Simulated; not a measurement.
# BiKF6, PBE: a self-consistent calculation at fixed positions

Program: an electronic-structure code (development build), plane waves with its own PAW datasets. The cell is a known structure type with other elements put in, then strained and with its atoms displaced. It was generated, and needn't be a real material.

## Input

Lengths are in Å, energies in eV and positions fractional. Keys for the starting density, mixing and convergence are left out.

```yaml
crystal:
  lattice:
    - [3.705181, 2.171119, 2.587753]
    - [-3.837107, 2.299031, 2.672913]
    - [0.044812, -4.443835, 2.608047]
  atoms:
    - { symbol: Bi, position: [0.994987, 0.006068, 0.006346] }
    - { symbol: K, position: [0.490134, 0.494631, 0.495269] }
    - { symbol: F, position: [0.713054, 0.7817, 0.093412] }
    - { symbol: F, position: [0.096456, 0.712684, 0.790569] }
    - { symbol: F, position: [0.785404, 0.103652, 0.721809] }
    - { symbol: F, position: [0.27643, 0.201812, 0.888681] }
    - { symbol: F, position: [0.89116, 0.27606, 0.213759] }
    - { symbol: F, position: [0.207431, 0.891895, 0.284198] }
kpoints:
  mp_grid: { grid: [4, 4, 4], shift: [0.5, 0.5, 0.0] }
magnetization:
  spin_polarized: false
scf:
  occupations: { method: fermi_dirac }
  lower_state_search: "off"
hamiltonian:
  pseudopotentials: { kind: paw }
  xc: pbe
basis:
  ecutwfc: 420
```

## Result

- Free energy: -18783.1139 eV per cell, -2347.8892 eV per atom (its zero depends on the PAW datasets)
- Energy extrapolated to zero smearing: -18783.1139 eV per cell
- Valence electrons: 66
- k-points at the start of the run: 32
- Spin: not polarised

Electrons near each atom are the smooth valence density's integral over a sphere (radii in Å: Bi 1.40, K 1.40, F 0.96). The spheres may overlap, only waves up to 11 Å⁻¹ are summed, and the values aren't ionic charges.

| Atom | Electrons |
|---|---|
| Bi 1 | 14.56 |
| K 2 | 7.77 |
| F 3 | 6.78 |
| F 4 | 6.76 |
| F 5 | 6.80 |
| F 6 | 6.79 |
| F 7 | 6.84 |
| F 8 | 6.78 |

Long-wave Fourier components of the smooth valence density, as its integral over the cell times exp(-iG·r), in electrons:

| h k l | d, Å | Re | Im |
|---|---|---|---|
| 0 1 0 | 5.141 | 15.2 | -0.39 |
| 0 0 1 | 5.075 | 15.2 | -0.02 |
| 1 0 0 | 4.959 | 15.1 | 0.30 |
| 0 1 -1 | 3.890 | 12.7 | 0.32 |
| 1 0 -1 | 3.778 | 12.5 | 1.25 |
| 1 -1 0 | 3.769 | 12.2 | 0.52 |
| 1 1 0 | 3.398 | 16.8 | 0.21 |
| 0 1 1 | 3.386 | 16.8 | 0.39 |
| 1 0 1 | 3.354 | 16.4 | 1.08 |
| 1 1 -1 | 3.080 | 9.35 | 0.89 |
| 1 -1 1 | 3.042 | 9.70 | 0.37 |
| 1 -1 -1 | 3.010 | 9.34 | 0.63 |
| 1 1 1 | 2.622 | -20.8 | -2.56 |
| 0 2 0 | 2.570 | -4.65 | -1.70 |

This state isn't known to be the ground state.
